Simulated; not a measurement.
# NdSn3Pt3GaRh, r2SCAN: a self-consistent calculation at fixed positions

Program: an electronic-structure code (development build), plane waves with its own PAW datasets. The cell is a stack of two films. It was generated, and needn't be a real material.

## Input

Lengths are in Å, energies in eV and positions fractional. Keys for the starting density, mixing and convergence are left out.

```yaml
crystal:
  lattice:
    - [4.356871, -0.009931, -0.047372]
    - [-0.011131, 4.84872, 0.016437]
    - [-0.101712, 0.031488, 9.317084]
  atoms:
    - { symbol: Nd, position: [0.693254, 0.605538, 0.141874] }
    - { symbol: Sn, position: [0.171209, 0.616286, 0.412965] }
    - { symbol: Sn, position: [0.21018, 0.100252, 0.141804] }
    - { symbol: Sn, position: [0.679931, 0.111912, 0.405023] }
    - { symbol: Pt, position: [0.913801, 0.940776, 0.663067] }
    - { symbol: Pt, position: [0.415432, 0.952534, 0.858268] }
    - { symbol: Ga, position: [0.920501, 0.097893, 0.877532] }
    - { symbol: Rh, position: [0.449479, 0.455957, 0.655982] }
    - { symbol: Pt, position: [0.926609, 0.558988, 0.877421] }
kpoints:
  mp_grid: { grid: [4, 4, 2], shift: [0.5, 0.5, 0.0] }
magnetization:
  spin_polarized: false
scf:
  occupations: { method: cold, width: 0.0187 }
  lower_state_search: standard
hamiltonian:
  pseudopotentials: { kind: paw }
  xc: r2scan
basis:
  ecutwfc: 500
```

## Result

- Free energy: -73274.0082 eV per cell, -8141.5565 eV per atom (its zero depends on the PAW datasets)
- Energy extrapolated to zero smearing: -73274.0084 eV per cell
- Valence electrons: 140
- k-points at the start of the run: 16
- Spin: not polarised

Electrons near each atom are the smooth valence density's integral over a sphere (radii in Å: Nd 1.40, Sn 1.40, Pt 1.40, Ga 1.40, Rh 1.40). The spheres may overlap, only waves up to 11 Å⁻¹ are summed, and the values aren't ionic charges.

| Atom | Electrons |
|---|---|
| Nd 1 | 11.60 |
| Sn 2 | 12.20 |
| Sn 3 | 12.29 |
| Sn 4 | 12.18 |
| Pt 5 | 17.12 |
| Pt 6 | 17.15 |
| Ga 7 | 13.46 |
| Rh 8 | 15.89 |
| Pt 9 | 17.16 |

Long-wave Fourier components of the smooth valence density, as its integral over the cell times exp(-iG·r), in electrons:

| h k l | d, Å | Re | Im |
|---|---|---|---|
| 0 0 1 | 9.315 | 8.24 | 27.5 |
| 0 1 0 | 4.849 | 10.6 | 4.63 |
| 0 0 2 | 4.658 | -9.51 | 13.3 |
| 1 0 0 | 4.356 | 8.87 | 6.12 |
| 0 1 1 | 4.313 | 2.36 | 7.01 |
| 0 1 -1 | 4.289 | 10.7 | -5.89 |
| 1 0 -1 | 3.979 | 13.4 | -4.30 |
| 1 0 1 | 3.913 | 2.34 | 6.84 |
| 0 1 2 | 3.370 | -6.17 | 6.62 |
| 0 1 -2 | 3.348 | -2.34 | -8.18 |
| 1 -1 0 | 3.248 | 4.50 | -3.11 |
| 1 1 0 | 3.233 | 5.32 | 6.73 |
| 1 0 -2 | 3.217 | 6.87 | -10.6 |
| 1 0 2 | 3.147 | -1.54 | 10.3 |

This state isn't known to be the ground state.
